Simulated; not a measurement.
# InKRb2F6, RPBE: a self-consistent calculation at fixed positions

Program: an electronic-structure code (development build), plane waves with its own PAW datasets. The cell is strained, with displaced atoms. It was generated, and needn't be a real material.

## Input

Lengths are in Å, energies in eV and positions fractional. Keys for the starting density, mixing and convergence are left out.

```yaml
crystal:
  lattice:
    - [-0.035755, 6.557133, 0.035811]
    - [6.349693, -0.035755, 0.112953]
    - [3.076924, 3.235312, -4.411668]
  atoms:
    - { symbol: In, position: [0.986397, 0.990825, 0.03647] }
    - { symbol: K, position: [0.522202, 0.488158, 0.959195] }
    - { symbol: Rb, position: [0.78566, 0.26692, 0.48692] }
    - { symbol: Rb, position: [0.270202, 0.770083, 0.476699] }
    - { symbol: F, position: [0.272644, 0.780878, 0.014391] }
    - { symbol: F, position: [0.855639, 0.74275, 0.990653] }
    - { symbol: F, position: [0.722962, 0.157588, 0.035119] }
    - { symbol: F, position: [0.201507, 0.255274, 0.994983] }
    - { symbol: F, position: [0.227213, 0.149739, 0.579657] }
    - { symbol: F, position: [0.785505, 0.77007, 0.445979] }
kpoints:
  mp_grid: { grid: [4, 4, 4], shift: [0.0, 0.5, 0.0] }
magnetization:
  spin_polarized: false
scf:
  occupations: { method: fermi_dirac }
  lower_state_search: "off"
hamiltonian:
  pseudopotentials: { kind: paw }
  xc: rpbe
basis:
  ecutwfc: 420
```

## Result

- Free energy: -18568.1876 eV per cell, -1856.8188 eV per atom (its zero depends on the PAW datasets)
- Energy extrapolated to zero smearing: -18568.1876 eV per cell
- Valence electrons: 82
- k-points at the start of the run: 32
- Spin: not polarised

Electrons near each atom are the smooth valence density's integral over a sphere (radii in Å: In 1.40, K 1.40, Rb 1.40, F 0.96). The spheres may overlap, only waves up to 11 Å⁻¹ are summed, and the values aren't ionic charges.

| Atom | Electrons |
|---|---|
| In 1 | 12.15 |
| K 2 | 7.95 |
| Rb 3 | 7.45 |
| Rb 4 | 7.47 |
| F 5 | 6.70 |
| F 6 | 6.75 |
| F 7 | 6.75 |
| F 8 | 6.75 |
| F 9 | 6.72 |
| F 10 | 6.82 |

Long-wave Fourier components of the smooth valence density, as its integral over the cell times exp(-iG·r), in electrons:

| h k l | d, Å | Re | Im |
|---|---|---|---|
| 1 0 0 | 5.322 | 10.3 | 0.40 |
| 0 1 0 | 5.270 | 12.5 | 2.29 |
| 1 0 1 | 5.264 | 9.89 | -3.19 |
| 0 1 1 | 5.095 | 7.64 | -3.65 |
| 1 -1 0 | 4.586 | 14.7 | -3.93 |
| 1 1 1 | 4.534 | 16.7 | 6.36 |
| 0 0 1 | 4.484 | 17.7 | -2.34 |
| 2 0 1 | 3.278 | 16.4 | -1.10 |
| 1 1 0 | 3.243 | 12.0 | -0.09 |
| 1 -1 1 | 3.235 | 13.1 | 4.81 |
| 1 -1 -1 | 3.178 | 8.56 | -1.63 |
| 0 2 1 | 3.173 | 11.6 | 1.97 |
| 1 1 2 | 3.136 | 10.0 | -1.46 |
| 2 -1 1 | 2.787 | 14.5 | -4.59 |

This state isn't known to be the ground state.
